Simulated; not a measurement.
# F6CdPd, PBE +U with spin-orbit coupling: a self-consistent calculation at fixed positions

Program: an electronic-structure code (development build), plane waves with its own PAW datasets. The cell matches entry 1537401 of the Crystallography Open Database, at 1.025 times its volume per atom.

## Input

Lengths are in Å, energies in eV and positions fractional. Keys for the starting density, mixing and convergence are left out.

```yaml
crystal:
  lattice:
    - [5.122693, 0.0, 0.0]
    - [-2.561346, 4.436383, 0.0]
    - [-2.561346, 1.478794, 4.836982]
  atoms:
    - { symbol: F, position: [0.25, 0.083, 0.751] }
    - { symbol: F, position: [0.917, 0.416, 0.751] }
    - { symbol: F, position: [0.584, 0.75, 0.751] }
    - { symbol: F, position: [0.75, 0.917, 0.249] }
    - { symbol: F, position: [0.083, 0.584, 0.249] }
    - { symbol: F, position: [0.416, 0.25, 0.249] }
    - { symbol: Cd, position: [0.5, 0.5, 0.5] }
    - { symbol: Pd, position: [0.0, 0.0, 0.0], spin: 1, spin_axis: [-0.45177, 0.26083, 0.85315] }
kpoints:
  mp_grid: { grid: [4, 4, 4], shift: [0.0, 0.0, 0.5] }
magnetization:
  noncollinear: true
  spin_orbit: true
scf:
  occupations: { method: fermi_dirac }
hamiltonian:
  pseudopotentials: { kind: paw_fr }
  xc: pbe
  hubbard:
    projectors: all-electron-ortho-atomic
    sites: [{ species: Pd, l: d, u_eff: 1.71 }]
basis:
  ecutwfc: 420
```

## Result

- Free energy: -20076.4731 eV per cell, -2509.5591 eV per atom (its zero depends on the PAW datasets)
- Energy extrapolated to zero smearing: -20076.4699 eV per cell
- Valence electrons: 80
- k-points at the start of the run: 32
- Spin: spinor wavefunctions, with every site's spin moment under 0.01 μB

Electrons near each atom are the smooth valence density's integral over a sphere (radii in Å: F 0.96, Cd 1.40, Pd 1.40). The spheres may overlap, only waves up to 11 Å⁻¹ are summed, and the values aren't ionic charges.

| Atom | Electrons |
|---|---|
| F 1 | 6.63 |
| F 2 | 6.63 |
| F 3 | 6.63 |
| F 4 | 6.63 |
| F 5 | 6.63 |
| F 6 | 6.63 |
| Cd 7 | 18.97 |
| Pd 8 | 17.00 |

Eigenvalues of the Hubbard occupation matrices (spin and orbital together):

- Pd 8 4d: 0.53 0.53 0.53 0.53 0.98 0.98 0.99 0.99 0.99 0.99

Long-wave Fourier components of the smooth valence density, as its integral over the cell times exp(-iG·r), in electrons:

| h k l | d, Å | Re | Im |
|---|---|---|---|
| 0 0 1 | 4.837 | -1.78 | 0.00 |
| 0 1 0 | 4.242 | -2.03 | 0.00 |
| 1 0 0 | 4.242 | -2.03 | 0.00 |
| 1 -1 -1 | 4.242 | -2.03 | 0.00 |
| 0 1 1 | 3.785 | 28.2 | 0.00 |
| 1 0 -1 | 3.785 | 28.2 | 0.00 |
| 1 -1 0 | 3.785 | 28.2 | 0.00 |
| 0 1 -1 | 2.808 | 23.5 | 0.00 |
| 1 0 1 | 2.808 | 23.5 | 0.00 |
| 1 -1 -2 | 2.808 | 23.5 | 0.00 |
| 1 1 0 | 2.561 | 7.18 | 0.00 |
| 1 -2 -1 | 2.561 | 7.18 | 0.00 |
| 2 -1 -1 | 2.561 | 7.18 | 0.00 |
| 1 -1 1 | 2.429 | -2.11 | 0.00 |

This state isn't known to be the ground state.
